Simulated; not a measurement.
# Pd3Cm, PBE +U: a self-consistent calculation at fixed positions

Program: an electronic-structure code (development build), plane waves with its own PAW datasets. The cell matches entry 1524326 of the Crystallography Open Database, at 0.978 times its volume per atom.

## Input

Lengths are in Å, energies in eV and positions fractional. Keys for the starting density, mixing and convergence are left out.

```yaml
crystal:
  lattice:
    - [4.11689096, 0.0, 0.0]
    - [0.0, 4.11689096, 0.0]
    - [0.0, 0.0, 4.11689096]
  atoms:
    - { symbol: Pd, position: [0.0, 0.5, 0.5], spin: 1.0 }
    - { symbol: Pd, position: [0.5, 0.0, 0.5], spin: -1.0 }
    - { symbol: Pd, position: [0.5, 0.5, 0.0], spin: 1.0 }
    - { symbol: Cm, position: [0.0, 0.0, 0.0], spin: -7.0 }
kpoints:
  mp_grid: { grid: [5, 5, 5], shift: [0.5, 0.5, 0.5] }
magnetization:
  spin_polarized: true
scf:
  occupations: { method: fermi_dirac }
hamiltonian:
  pseudopotentials: { kind: paw }
  xc: pbe
  hubbard:
    projectors: all-electron-ortho-atomic
    sites: [{ species: Cm, l: f, u_eff: 6.0 }]
basis:
  ecutwfc: 420
```

## Result

- Free energy: -37115.4265 eV per cell, -9278.8566 eV per atom (its zero depends on the PAW datasets)
- Energy extrapolated to zero smearing: -37115.4008 eV per cell
- Valence electrons: 72
- k-points at the start of the run: 18
- Spin: collinear
- Total spin moment of the cell: about -7.2 μB

Electrons near each atom are the smooth valence density's integral over a sphere (radii in Å: Pd 1.40, Cm 1.40). The spheres may overlap, only waves up to 11 Å⁻¹ are summed, and the values aren't ionic charges. The spin moments are the program's own, from other spheres that don't overlap.

| Atom | Electrons | Spin moment, μB |
|---|---|---|
| Pd 1 | 17.37 | 0.00 |
| Pd 2 | 17.37 | 0.00 |
| Pd 3 | 17.37 | 0.00 |
| Cm 4 | 15.53 | -6.83 |

Eigenvalues of the Hubbard occupation matrices (spin up; spin down):

- Cm 4 5f: 0.01 0.01 0.01 0.01 0.02 0.02 0.02; 1.00 1.00 1.00 1.00 1.00 1.00 1.00

Long-wave Fourier components of the smooth valence density, as its integral over the cell times exp(-iG·r), in electrons:

| h k l | d, Å | Re | Im |
|---|---|---|---|
| 0 0 1 | 4.117 | -1.77 | 0.00 |
| 0 1 0 | 4.117 | -1.77 | 0.00 |
| 1 0 0 | 4.117 | -1.77 | 0.00 |
| 0 1 1 | 2.911 | -2.12 | 0.00 |
| 0 1 -1 | 2.911 | -2.12 | 0.00 |
| 1 0 1 | 2.911 | -2.12 | 0.00 |
| 1 0 -1 | 2.911 | -2.12 | 0.00 |
| 1 1 0 | 2.911 | -2.12 | 0.00 |
| 1 -1 0 | 2.911 | -2.12 | 0.00 |
| 1 1 1 | 2.377 | 35.1 | 0.00 |
| 1 1 -1 | 2.377 | 35.1 | 0.00 |
| 1 -1 1 | 2.377 | 35.1 | 0.00 |
| 1 -1 -1 | 2.377 | 35.1 | 0.00 |
| 0 0 2 | 2.058 | 28.9 | 0.00 |

This state isn't known to be the ground state. An open f shell has many self-consistent states, and a run often ends in a higher one.
